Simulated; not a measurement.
# Ge2Cu4Se8Cd2, a composed functional: a self-consistent calculation at fixed positions

Program: an electronic-structure code (development build), plane waves with its own PAW datasets. The cell is a slab in vacuum. It was generated, and needn't be a real material.

## Input

Lengths are in Å, energies in eV and positions fractional. Keys for the starting density, mixing and convergence are left out.

```yaml
crystal:
  lattice:
    - [6.826428, 0.0, 0.0]
    - [2.141153, 6.552955, 0.0]
    - [0.0, 0.0, 23.26200755]
  atoms:
    - { symbol: Ge, position: [0.637448, 0.380623, 0.37071518] }
    - { symbol: Ge, position: [0.134433, 0.843408, 0.54934569] }
    - { symbol: Cu, position: [0.099634, 0.412645, 0.45564269] }
    - { symbol: Cu, position: [0.624477, 0.891767, 0.6291385] }
    - { symbol: Cu, position: [0.61331, 0.885843, 0.45287198] }
    - { symbol: Cu, position: [0.0942, 0.387547, 0.63456506] }
    - { symbol: Se, position: [0.983322, 0.75412, 0.46529219] }
    - { symbol: Se, position: [0.483566, 0.258946, 0.63459732] }
    - { symbol: Se, position: [0.48799, 0.76293, 0.3706019] }
    - { symbol: Se, position: [0.011084, 0.241684, 0.54442969] }
    - { symbol: Se, position: [0.479187, 0.257416, 0.45249909] }
    - { symbol: Se, position: [0.943149, 0.755569, 0.63282019] }
    - { symbol: Se, position: [0.984828, 0.282176, 0.36667948] }
    - { symbol: Se, position: [0.469407, 0.796772, 0.54967846] }
    - { symbol: Cd, position: [0.103802, 0.923834, 0.36540269] }
    - { symbol: Cd, position: [0.609712, 0.363945, 0.53913371] }
kpoints:
  mp_grid: { grid: [3, 3, 1], shift: [0.0, 0.0, 0.0] }
magnetization:
  spin_polarized: false
scf:
  occupations: { method: fermi_dirac }
  lower_state_search: "off"
hamiltonian:
  pseudopotentials: { kind: paw }
  xc: { exchange: { rpbe: 0.81, pbe: 0.19 }, correlation: pbe }
efield:
  axis: 3
  dipole_correction: true
basis:
  ecutwfc: 420
```

## Result

- Free energy: -95431.8091 eV per cell, -5964.4881 eV per atom (its zero depends on the PAW datasets)
- Energy extrapolated to zero smearing: -95431.6785 eV per cell
- Valence electrons: 272
- k-points at the start of the run: 5
- Spin: not polarised

Electrons near each atom are the smooth valence density's integral over a sphere (radii in Å: Ge 1.40, Cu 1.40, Se 1.40, Cd 1.40). The spheres may overlap, only waves up to 11 Å⁻¹ are summed, and the values aren't ionic charges.

| Atom | Electrons |
|---|---|
| Ge 1 | 12.91 |
| Ge 2 | 13.05 |
| Cu 3 | 18.61 |
| Cu 4 | 18.78 |
| Cu 5 | 18.52 |
| Cu 6 | 18.28 |
| Se 7 | 15.18 |
| Se 8 | 14.99 |
| Se 9 | 15.07 |
| Se 10 | 15.03 |
| Se 11 | 15.18 |
| Se 12 | 15.23 |
| Se 13 | 15.24 |
| Se 14 | 15.22 |
| Cd 15 | 18.79 |
| Cd 16 | 18.85 |

Long-wave Fourier components of the smooth valence density, as its integral over the cell times exp(-iG·r), in electrons:

| h k l | d, Å | Re | Im |
|---|---|---|---|
| 0 0 1 | 23.262 | -221 | 2.77 |
| 0 0 2 | 11.631 | 99.8 | -3.04 |
| 0 0 3 | 7.754 | 16.5 | -0.18 |
| 0 1 0 | 6.553 | 3.00 | -1.90 |
| 1 0 0 | 6.489 | 2.81 | 4.23 |
| 0 1 1 | 6.308 | -1.12 | -1.81 |
| 0 1 -1 | 6.308 | -1.44 | 4.38 |
| 1 0 1 | 6.250 | -4.01 | -7.15 |
| 1 0 -1 | 6.250 | 3.49 | 0.62 |
| 0 0 4 | 5.816 | -66.4 | 5.55 |
| 0 1 2 | 5.709 | -2.61 | 2.49 |
| 0 1 -2 | 5.709 | -2.97 | -2.89 |
| 1 0 2 | 5.667 | -0.55 | 5.83 |
| 1 0 -2 | 5.667 | -9.32 | -4.14 |

This state isn't known to be the ground state.
